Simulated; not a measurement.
# ScMgF3, r2SCAN: a self-consistent calculation at fixed positions

Program: an electronic-structure code (development build), plane waves with its own PAW datasets. The cell is a known structure type with other elements put in, at an estimated volume. It was generated, and needn't be a real material.

## Input

Lengths are in Å, energies in eV and positions fractional. Keys for the starting density, mixing and convergence are left out.

```yaml
crystal:
  lattice:
    - [3.68371, 0.0, 0.0]
    - [0.0, 3.68371, 0.0]
    - [0.0, 0.0, 3.68371]
  atoms:
    - { symbol: Sc, position: [0.5, 0.5, 0.5] }
    - { symbol: Mg, position: [0.0, 0.0, 0.0] }
    - { symbol: F, position: [0.5, 0.0, 0.0] }
    - { symbol: F, position: [0.0, 0.5, 0.0] }
    - { symbol: F, position: [0.0, 0.0, 0.5] }
kpoints:
  mp_grid: { grid: [5, 5, 5], shift: [0.0, 0.0, 0.0] }
magnetization:
  spin_polarized: false
scf:
  occupations: { method: fermi_dirac }
  lower_state_search: "off"
hamiltonian:
  pseudopotentials: { kind: paw }
  xc: r2scan
basis:
  ecutwfc: 500
```

## Result

- Free energy: -6499.9521 eV per cell, -1299.9904 eV per atom (its zero depends on the PAW datasets)
- Energy extrapolated to zero smearing: -6499.8915 eV per cell
- Valence electrons: 42
- k-points at the start of the run: 10
- Spin: not polarised

Electrons near each atom are the smooth valence density's integral over a sphere (radii in Å: Sc 1.40, Mg 1.40, F 0.96). The spheres may overlap, only waves up to 11 Å⁻¹ are summed, and the values aren't ionic charges.

| Atom | Electrons |
|---|---|
| Sc 1 | 9.62 |
| Mg 2 | 11.54 |
| F 3 | 6.86 |
| F 4 | 6.86 |
| F 5 | 6.86 |

Long-wave Fourier components of the smooth valence density, as its integral over the cell times exp(-iG·r), in electrons:

| h k l | d, Å | Re | Im |
|---|---|---|---|
| 0 0 1 | 3.684 | 6.17 | 0.00 |
| 0 1 0 | 3.684 | 6.17 | 0.00 |
| 1 0 0 | 3.684 | 6.17 | 0.00 |
| 0 1 1 | 2.605 | 7.30 | 0.00 |
| 0 1 -1 | 2.605 | 7.30 | 0.00 |
| 1 0 1 | 2.605 | 7.30 | 0.00 |
| 1 0 -1 | 2.605 | 7.30 | 0.00 |
| 1 1 0 | 2.605 | 7.30 | 0.00 |
| 1 -1 0 | 2.605 | 7.30 | 0.00 |
| 1 1 1 | 2.127 | -11.3 | 0.00 |
| 1 1 -1 | 2.127 | -11.3 | 0.00 |
| 1 -1 1 | 2.127 | -11.3 | 0.00 |
| 1 -1 -1 | 2.127 | -11.3 | 0.00 |
| 0 0 2 | 1.842 | 20.4 | 0.00 |

This state isn't known to be the ground state.
